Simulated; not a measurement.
# F6Rb3Mo, PBE: a self-consistent calculation at fixed positions

Program: an electronic-structure code (development build), plane waves with its own PAW datasets. The cell is a known structure type with other elements put in, then strained and with its atoms displaced. It was generated, and needn't be a real material.

## Input

Lengths are in Å, energies in eV and positions fractional. Keys for the starting density, mixing and convergence are left out.

```yaml
crystal:
  lattice:
    - [-0.007774, 4.505359, 4.5111]
    - [4.49638, -0.001902, 4.505228]
    - [4.500179, 4.503286, -0.005701]
  atoms:
    - { symbol: F, position: [0.782365, 0.224677, 0.220892] }
    - { symbol: F, position: [0.25603, 0.788958, 0.198272] }
    - { symbol: F, position: [0.253828, 0.779674, 0.74979] }
    - { symbol: F, position: [0.776487, 0.230116, 0.790257] }
    - { symbol: F, position: [0.230838, 0.174907, 0.817821] }
    - { symbol: F, position: [0.7733, 0.791788, 0.200537] }
    - { symbol: Rb, position: [0.254098, 0.265729, 0.259225] }
    - { symbol: Rb, position: [0.741953, 0.741058, 0.772884] }
    - { symbol: Rb, position: [0.499392, 0.509836, 0.500162] }
    - { symbol: Mo, position: [0.011357, 0.002502, 0.976372] }
kpoints:
  mp_grid: { grid: [4, 4, 4], shift: [0.0, 0.5, 0.5] }
magnetization:
  spin_polarized: false
scf:
  occupations: { method: fermi_dirac }
  lower_state_search: "off"
hamiltonian:
  pseudopotentials: { kind: paw }
  xc: pbe
basis:
  ecutwfc: 420
```

## Result

- Free energy: -19614.8449 eV per cell, -1961.4845 eV per atom (its zero depends on the PAW datasets)
- Energy extrapolated to zero smearing: -19614.6532 eV per cell
- Valence electrons: 83
- k-points at the start of the run: 32
- Spin: not polarised

Electrons near each atom are the smooth valence density's integral over a sphere (radii in Å: F 0.96, Rb 1.40, Mo 1.40). The spheres may overlap, only waves up to 11 Å⁻¹ are summed, and the values aren't ionic charges.

| Atom | Electrons |
|---|---|
| F 1 | 6.71 |
| F 2 | 6.72 |
| F 3 | 6.74 |
| F 4 | 6.77 |
| F 5 | 6.83 |
| F 6 | 6.73 |
| Rb 7 | 7.44 |
| Rb 8 | 7.44 |
| Rb 9 | 7.61 |
| Mo 10 | 13.47 |

Long-wave Fourier components of the smooth valence density, as its integral over the cell times exp(-iG·r), in electrons:

| h k l | d, Å | Re | Im |
|---|---|---|---|
| 1 0 0 | 5.209 | 7.54 | -1.02 |
| 0 0 1 | 5.206 | 14.4 | 1.42 |
| 0 1 0 | 5.200 | 12.7 | 0.66 |
| 1 1 1 | 5.197 | 11.5 | 0.65 |
| 1 1 0 | 4.511 | 18.5 | -5.84 |
| 1 0 1 | 4.505 | 17.6 | 1.52 |
| 0 1 1 | 4.502 | 17.5 | 1.81 |
| 1 0 -1 | 3.191 | 11.5 | -0.41 |
| 2 1 1 | 3.188 | 11.1 | -0.59 |
| 0 1 -1 | 3.188 | 14.2 | -2.44 |
| 1 -1 0 | 3.186 | 10.6 | 0.40 |
| 1 1 2 | 3.183 | 11.1 | -0.42 |
| 1 2 1 | 3.183 | 12.0 | -4.26 |
| 2 1 0 | 2.722 | -2.27 | -1.30 |

This state isn't known to be the ground state.
